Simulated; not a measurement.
# VO2Li, r2SCAN0: a self-consistent calculation at fixed positions

Program: an electronic-structure code (development build), plane waves with its own PAW datasets. The cell is strained, with displaced atoms. It was generated, and needn't be a real material.

## Input

Lengths are in Å, energies in eV and positions fractional. Keys for the starting density, mixing and convergence are left out.

```yaml
crystal:
  lattice:
    - [2.884607, 0.099283, 0.022637]
    - [-1.356322, 2.431376, -0.062633]
    - [-1.374354, 0.674523, 4.883488]
  atoms:
    - { symbol: V, position: [0.497495, 0.517119, 0.500569], spin: 2.0 }
    - { symbol: O, position: [0.245103, 0.753599, 0.734029] }
    - { symbol: O, position: [0.765336, 0.243336, 0.272299] }
    - { symbol: Li, position: [0.002251, 0.02109, 0.00257] }
kpoints:
  mp_grid: { grid: [7, 7, 4], shift: [0, 0, 0] }
magnetization:
  spin_polarized: true
scf:
  occupations: { method: fermi_dirac }
hamiltonian:
  pseudopotentials: { kind: paw }
  xc: r2scan0
basis:
  ecutwfc: 500
```

## Result

- Free energy: -4262.1626 eV per cell, -1065.5407 eV per atom (its zero depends on the PAW datasets)
- Energy extrapolated to zero smearing: -4262.1626 eV per cell
- Valence electrons: 28
- k-points at the start of the run: 99
- Spin: collinear
- Total spin moment of the cell: about 2.0 μB

Electrons near each atom are the smooth valence density's integral over a sphere (radii in Å: V 1.40, O 0.95, Li 1.40). The spheres may overlap, only waves up to 11 Å⁻¹ are summed, and the values aren't ionic charges. The spin moments are the program's own, from other spheres that don't overlap.

| Atom | Electrons | Spin moment, μB |
|---|---|---|
| V 1 | 13.00 | 1.48 |
| O 2 | 5.84 | 0.04 |
| O 3 | 5.85 | 0.04 |
| Li 4 | 3.38 | 0.00 |

Long-wave Fourier components of the smooth valence density, as its integral over the cell times exp(-iG·r), in electrons:

| h k l | d, Å | Re | Im |
|---|---|---|---|
| 0 0 1 | 4.908 | -9.54 | 0.03 |
| 1 0 0 | 2.527 | -4.97 | -0.15 |
| 0 1 0 | 2.458 | -5.04 | 0.53 |
| 0 0 2 | 2.454 | 1.24 | 0.20 |
| 1 0 -1 | 2.429 | 0.91 | 0.24 |
| 1 -1 -1 | 2.371 | -4.93 | -0.64 |
| 1 -1 0 | 2.321 | 0.94 | 1.34 |
| 0 1 1 | 2.316 | 0.92 | -0.92 |
| 1 0 1 | 2.100 | 14.0 | -0.31 |
| 0 1 -1 | 2.095 | 14.0 | -0.61 |
| 1 -1 -2 | 1.988 | 13.1 | 0.94 |
| 1 0 -2 | 1.941 | -3.06 | -0.10 |
| 1 -1 1 | 1.902 | -2.75 | -0.59 |
| 0 1 2 | 1.856 | -2.68 | 0.34 |

This state isn't known to be the ground state. A hybrid can settle in a wrong state on a partly filled d or f shell, so these values are doubtful.
